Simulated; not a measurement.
# Li2Se2O6, PBE: a self-consistent calculation at fixed positions

Program: an electronic-structure code (development build), plane waves with its own PAW datasets. The cell is a known structure type with other elements put in, then strained and with its atoms displaced. It was generated, and needn't be a real material.

## Input

Lengths are in Å, energies in eV and positions fractional. Keys for the starting density, mixing and convergence are left out.

```yaml
crystal:
  lattice:
    - [2.196146, -4.881327, 0.020925]
    - [-0.06517, 2.915728, -4.457738]
    - [6.536505, -0.039235, 0.069972]
  atoms:
    - { symbol: Li, position: [0.985589, 0.985646, 0.00533] }
    - { symbol: Li, position: [0.029499, 0.533228, 0.477862] }
    - { symbol: Se, position: [0.492376, 0.756355, 0.722686] }
    - { symbol: Se, position: [0.491469, 0.250658, 0.257697] }
    - { symbol: O, position: [0.984959, 0.745166, 0.747223] }
    - { symbol: O, position: [0.475054, 0.266077, 0.789168] }
    - { symbol: O, position: [0.035031, 0.250693, 0.727475] }
    - { symbol: O, position: [0.989691, 0.254749, 0.27165] }
    - { symbol: O, position: [0.500733, 0.775419, 0.259126] }
    - { symbol: O, position: [0.950617, 0.706876, 0.273322] }
kpoints:
  mp_grid: { grid: [5, 4, 3], shift: [0.0, 0.0, 0.0] }
magnetization:
  spin_polarized: false
scf:
  occupations: { method: fermi_dirac }
  lower_state_search: "off"
hamiltonian:
  pseudopotentials: { kind: paw }
  xc: pbe
basis:
  ecutwfc: 420
```

## Result

- Free energy: -14732.0614 eV per cell, -1473.2061 eV per atom (its zero depends on the PAW datasets)
- Energy extrapolated to zero smearing: -14731.8599 eV per cell
- Valence electrons: 74
- k-points at the start of the run: 31
- Spin: not polarised

Electrons near each atom are the smooth valence density's integral over a sphere (radii in Å: Li 1.40, Se 1.40, O 0.95). The spheres may overlap, only waves up to 11 Å⁻¹ are summed, and the values aren't ionic charges.

| Atom | Electrons |
|---|---|
| Li 1 | 3.18 |
| Li 2 | 3.59 |
| Se 3 | 14.14 |
| Se 4 | 14.15 |
| O 5 | 5.26 |
| O 6 | 5.23 |
| O 7 | 5.23 |
| O 8 | 5.26 |
| O 9 | 5.28 |
| O 10 | 5.27 |

Long-wave Fourier components of the smooth valence density, as its integral over the cell times exp(-iG·r), in electrons:

| h k l | d, Å | Re | Im |
|---|---|---|---|
| 0 0 1 | 5.774 | -4.44 | -0.74 |
| 0 1 0 | 4.458 | -0.96 | 0.47 |
| 1 -1 0 | 4.458 | 1.30 | -0.09 |
| 1 0 1 | 4.454 | 2.89 | 0.59 |
| 1 -1 1 | 4.117 | -9.93 | -1.35 |
| 1 0 0 | 4.075 | -10.6 | -0.99 |
| 0 1 1 | 4.022 | -10.6 | -1.91 |
| 0 1 -1 | 3.182 | 16.9 | -3.08 |
| 1 0 2 | 3.153 | 15.8 | 1.91 |
| 1 -1 -1 | 3.137 | 17.0 | -4.98 |
| 0 0 2 | 2.887 | -40.4 | 1.40 |
| 1 -1 2 | 2.799 | 6.02 | 0.04 |
| 1 0 -1 | 2.774 | -2.82 | 0.24 |
| 0 1 2 | 2.739 | 5.41 | -0.61 |

This state isn't known to be the ground state.
